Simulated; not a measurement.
# SnNi3Co, a composed functional: a self-consistent calculation at fixed positions

Program: an electronic-structure code (development build), plane waves with its own PAW datasets. The cell is a known structure type with other elements put in, at an estimated volume. It was generated, and needn't be a real material.

## Input

Lengths are in Å, energies in eV and positions fractional. Keys for the starting density, mixing and convergence are left out.

```yaml
crystal:
  lattice:
    - [4.003598, 0.0, 0.0]
    - [0.0, 4.003598, 0.0]
    - [0.0, 0.0, 4.003598]
  atoms:
    - { symbol: Sn, position: [0.0, 0.0, 0.0] }
    - { symbol: Ni, position: [0.0, 0.5, 0.5] }
    - { symbol: Ni, position: [0.5, 0.0, 0.5] }
    - { symbol: Ni, position: [0.5, 0.5, 0.0] }
    - { symbol: Co, position: [0.5, 0.5, 0.5] }
kpoints:
  mp_grid: { grid: [5, 5, 5], shift: [0.0, 0.0, 0.0] }
magnetization:
  spin_polarized: false
scf:
  occupations: { method: fermi_dirac, width: 0.0314 }
  lower_state_search: "off"
hamiltonian:
  pseudopotentials: { kind: paw }
  xc: { exchange: r2scan, correlation: pbe }
basis:
  ecutwfc: 500
```

## Result

- Free energy: -28697.4998 eV per cell, -5739.5000 eV per atom (its zero depends on the PAW datasets)
- Energy extrapolated to zero smearing: -28697.4808 eV per cell
- Valence electrons: 85
- k-points at the start of the run: 10
- Spin: not polarised

Electrons near each atom are the smooth valence density's integral over a sphere (radii in Å: Sn 1.40, Ni 1.38, Co 1.39). The spheres may overlap, only waves up to 11 Å⁻¹ are summed, and the values aren't ionic charges.

| Atom | Electrons |
|---|---|
| Sn 1 | 12.10 |
| Ni 2 | 18.31 |
| Ni 3 | 18.31 |
| Ni 4 | 18.31 |
| Co 5 | 19.01 |

Long-wave Fourier components of the smooth valence density, as its integral over the cell times exp(-iG·r), in electrons:

| h k l | d, Å | Re | Im |
|---|---|---|---|
| 0 0 1 | 4.004 | -19.5 | 0.00 |
| 0 1 0 | 4.004 | -19.5 | 0.00 |
| 1 0 0 | 4.004 | -19.5 | 0.00 |
| 0 1 1 | 2.831 | 6.71 | 0.00 |
| 0 1 -1 | 2.831 | 6.71 | 0.00 |
| 1 0 1 | 2.831 | 6.71 | 0.00 |
| 1 0 -1 | 2.831 | 6.71 | 0.00 |
| 1 1 0 | 2.831 | 6.71 | 0.00 |
| 1 -1 0 | 2.831 | 6.71 | 0.00 |
| 1 1 1 | 2.312 | 30.6 | 0.00 |
| 1 1 -1 | 2.312 | 30.6 | 0.00 |
| 1 -1 1 | 2.312 | 30.6 | 0.00 |
| 1 -1 -1 | 2.312 | 30.6 | 0.00 |
| 0 0 2 | 2.002 | 46.3 | 0.00 |

This state isn't known to be the ground state.
